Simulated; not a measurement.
# Al3Ce3Co3, PBE: a self-consistent calculation at fixed positions

Program: an electronic-structure code (development build), plane waves with its own PAW datasets. The cell is a known structure type with other elements put in, at an estimated volume. It was generated, and needn't be a real material.

## Input

Lengths are in Å, energies in eV and positions fractional. Keys for the starting density, mixing and convergence are left out.

```yaml
crystal:
  lattice:
    - [3.50506919, 6.07095837, 0.0]
    - [-3.50506919, 6.07095837, 0.0]
    - [0.0, 0.0, 4.10997734]
  atoms:
    - { symbol: Al, position: [0.2288, 0.7712, 0.5] }
    - { symbol: Al, position: [0.7712, 0.0, 0.5] }
    - { symbol: Al, position: [0.0, 0.2288, 0.5] }
    - { symbol: Ce, position: [0.5792, 0.4208, 0.0] }
    - { symbol: Ce, position: [0.4208, 0.0, 0.0] }
    - { symbol: Ce, position: [0.0, 0.5792, 0.0] }
    - { symbol: Co, position: [0.33333, 0.33334, 0.5] }
    - { symbol: Co, position: [0.66667, 0.66666, 0.5] }
    - { symbol: Co, position: [0.0, 0.0, 0.0] }
kpoints:
  mp_grid: { grid: [3, 3, 5], shift: [0.0, 0.0, 0.5] }
magnetization:
  spin_polarized: true
scf:
  occupations: { method: cold, width: 0.091 }
hamiltonian:
  pseudopotentials: { kind: paw }
  xc: pbe
basis:
  ecutwfc: 420
```

## Result

- Free energy: -36721.6423 eV per cell, -4080.1825 eV per atom (its zero depends on the PAW datasets)
- Energy extrapolated to zero smearing: -36721.6421 eV per cell
- Valence electrons: 96
- k-points at the start of the run: 9
- Spin: collinear, with every site's spin moment under 0.01 μB

Electrons near each atom are the smooth valence density's integral over a sphere (radii in Å: Al 1.40, Ce 1.40, Co 1.39). The spheres may overlap, only waves up to 11 Å⁻¹ are summed, and the values aren't ionic charges.

| Atom | Electrons |
|---|---|
| Al 1 | 2.18 |
| Al 2 | 2.18 |
| Al 3 | 2.18 |
| Ce 4 | 9.39 |
| Ce 5 | 9.39 |
| Ce 6 | 9.39 |
| Co 7 | 16.57 |
| Co 8 | 16.57 |
| Co 9 | 16.70 |

Long-wave Fourier components of the smooth valence density, as the integral over the cell of the density times exp(-iG·r), in electrons:

| h k l | d, Å | Re | Im |
|---|---|---|---|
| 1 0 0 | 6.071 | -4.36 | 0.00 |
| 1 1 0 | 6.071 | -4.36 | 0.00 |
| 0 1 0 | 6.071 | -4.36 | 0.00 |
| 0 0 1 | 4.110 | 2.56 | 0.00 |
| 2 1 0 | 3.505 | 33.1 | 8.83 |
| 1 -1 0 | 3.505 | 33.1 | -8.83 |
| 1 2 0 | 3.505 | 33.1 | -8.83 |
| 1 0 1 | 3.403 | 21.7 | 0.00 |
| 1 0 -1 | 3.403 | 21.7 | 0.00 |
| 1 1 1 | 3.403 | 21.7 | 0.00 |
| 1 1 -1 | 3.403 | 21.7 | 0.00 |
| 0 1 1 | 3.403 | 21.7 | 0.00 |
| 0 1 -1 | 3.403 | 21.7 | 0.00 |
| 2 0 0 | 3.035 | 9.22 | 0.00 |

This state isn't known to be the ground state. An open f shell has many self-consistent states, and a run often ends in a higher one.
